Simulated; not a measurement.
# Te2Si2B, PBE: a self-consistent calculation at fixed positions

Program: an electronic-structure code (development build), plane waves with its own PAW datasets. The cell is a crystal's, with a point defect. It was generated, and needn't be a real material.

## Input

Lengths are in Å, energies in eV and positions fractional. Keys for the starting density, mixing and convergence are left out.

```yaml
crystal:
  lattice:
    - [-2.902509, -0.026228, 2.914767]
    - [3.054642, -0.073942, 3.0669]
    - [-0.047714, 6.118155, -0.10017]
  atoms:
    - { symbol: Te, position: [0.997594, 0.99397, 0.502026] }
    - { symbol: Te, position: [0.500959, 0.477658, 0.992276] }
    - { symbol: Si, position: [0.998026, 0.998749, 0.000396] }
    - { symbol: Si, position: [0.489132, 0.511605, 0.493737] }
    - { symbol: B, position: [0.482481, 0.918436, 0.716272] }
kpoints:
  mp_grid: { grid: [5, 4, 3], shift: [0.5, 0.0, 0.0] }
magnetization:
  spin_polarized: false
scf:
  occupations: { method: gaussian, width: 0.0776 }
  lower_state_search: "off"
hamiltonian:
  pseudopotentials: { kind: paw }
  xc: pbe
basis:
  ecutwfc: 420
```

## Result

- Free energy: -15383.0592 eV per cell, -3076.6118 eV per atom (its zero depends on the PAW datasets)
- Energy extrapolated to zero smearing: -15383.0553 eV per cell
- Valence electrons: 43
- k-points at the start of the run: 31
- Spin: not polarised

Electrons near each atom are the smooth valence density's integral over a sphere (radii in Å: Te 1.40, Si 1.40, B 1.15). The spheres may overlap, only waves up to 11 Å⁻¹ are summed, and the values aren't ionic charges.

| Atom | Electrons |
|---|---|
| Te 1 | 14.06 |
| Te 2 | 14.00 |
| Si 3 | 2.90 |
| Si 4 | 3.06 |
| B 5 | 2.51 |

Long-wave Fourier components of the smooth valence density, as its integral over the cell times exp(-iG·r), in electrons:

| h k l | d, Å | Re | Im |
|---|---|---|---|
| 0 0 1 | 6.115 | -0.52 | 3.11 |
| 0 1 0 | 4.327 | 1.84 | -0.06 |
| 1 0 0 | 4.113 | -1.96 | -0.07 |
| 0 1 -1 | 3.590 | -17.8 | -3.32 |
| 0 1 1 | 3.477 | -18.9 | -1.04 |
| 1 0 -1 | 3.433 | -17.7 | 1.94 |
| 1 0 1 | 3.394 | -17.3 | -1.81 |
| 0 0 2 | 3.058 | 19.8 | 0.18 |
| 1 1 0 | 2.987 | 19.4 | 0.97 |
| 1 -1 0 | 2.975 | 19.2 | -0.90 |
| 1 1 -1 | 2.719 | -0.49 | 1.23 |
| 1 -1 1 | 2.691 | -0.27 | -1.70 |
| 1 -1 -1 | 2.660 | 0.45 | -0.77 |
| 1 1 1 | 2.650 | 0.63 | 0.51 |

This state isn't known to be the ground state.
